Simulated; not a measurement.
# Rb2KF6V, PBE +U: a self-consistent calculation at fixed positions

Program: an electronic-structure code (development build), plane waves with its own PAW datasets. The cell is strained, with displaced atoms. It was generated, and needn't be a real material.

## Input

Lengths are in Å, energies in eV and positions fractional. Keys for the starting density, mixing and convergence are left out.

```yaml
crystal:
  lattice:
    - [-0.200339, 4.576409, 4.344077]
    - [4.291107, -0.107315, 4.251053]
    - [4.37392, 4.566198, -0.190127]
  atoms:
    - { symbol: Rb, position: [0.278486, 0.268874, 0.223858] }
    - { symbol: Rb, position: [0.766424, 0.744129, 0.77401] }
    - { symbol: K, position: [0.512621, 0.531342, 0.486676] }
    - { symbol: F, position: [0.806939, 0.222997, 0.210701] }
    - { symbol: F, position: [0.196264, 0.753876, 0.23757] }
    - { symbol: F, position: [0.208038, 0.835665, 0.731851] }
    - { symbol: F, position: [0.798296, 0.259771, 0.755633] }
    - { symbol: F, position: [0.198661, 0.226115, 0.814024] }
    - { symbol: F, position: [0.796422, 0.790578, 0.231378] }
    - { symbol: V, position: [0.994983, 0.974509, 0.019498], spin: 2.0 }
kpoints:
  mp_grid: { grid: [4, 4, 4], shift: [0.0, 0.0, 0.0] }
magnetization:
  spin_polarized: true
scf:
  occupations: { method: tetrahedron }
hamiltonian:
  pseudopotentials: { kind: paw }
  xc: pbe
  hubbard:
    projectors: all-electron-ortho-atomic
    sites: [{ species: V, l: d, u_eff: 6.0 }]
    double_counting: amf
basis:
  ecutwfc: 420
```

## Result

- Free energy: -15849.0460 eV per cell, -1584.9046 eV per atom (its zero depends on the PAW datasets)
- Valence electrons: 82
- k-points at the start of the run: 36
- Spin: collinear, with every site's spin moment under 0.01 μB

Electrons near each atom are the smooth valence density's integral over a sphere (radii in Å: Rb 1.40, K 1.40, F 0.96, V 1.40). The spheres may overlap, only waves up to 11 Å⁻¹ are summed, and the values aren't ionic charges.

| Atom | Electrons |
|---|---|
| Rb 1 | 7.45 |
| Rb 2 | 7.44 |
| K 3 | 7.92 |
| F 4 | 6.72 |
| F 5 | 6.73 |
| F 6 | 6.72 |
| F 7 | 6.69 |
| F 8 | 6.71 |
| F 9 | 6.83 |
| V 10 | 13.29 |

Eigenvalues of the Hubbard occupation matrices (spin up; spin down):

- V 10 3d: 0.08 0.12 0.17 0.23 0.99; 0.08 0.12 0.17 0.23 0.99

Long-wave Fourier components of the smooth valence density, as its integral over the cell times exp(-iG·r), in electrons:

| h k l | d, Å | Re | Im |
|---|---|---|---|
| 1 0 0 | 5.292 | 15.3 | 0.86 |
| 0 0 1 | 5.277 | 10.6 | -2.06 |
| 0 1 0 | 5.136 | 9.39 | 1.96 |
| 1 1 1 | 4.978 | 12.7 | 1.39 |
| 1 0 1 | 4.623 | 17.9 | 0.33 |
| 0 1 1 | 4.425 | 18.3 | -2.68 |
| 1 1 0 | 4.385 | 17.9 | -0.61 |
| 1 -1 0 | 3.240 | 14.4 | -2.51 |
| 1 0 -1 | 3.220 | 13.8 | -0.05 |
| 0 1 -1 | 3.218 | 10.9 | -3.66 |
| 1 1 2 | 3.154 | 11.7 | -7.75 |
| 2 1 1 | 3.146 | 14.8 | -2.97 |
| 1 2 1 | 3.019 | 11.8 | 2.26 |
| 1 -1 1 | 2.784 | 7.94 | -1.59 |

This state isn't known to be the ground state.
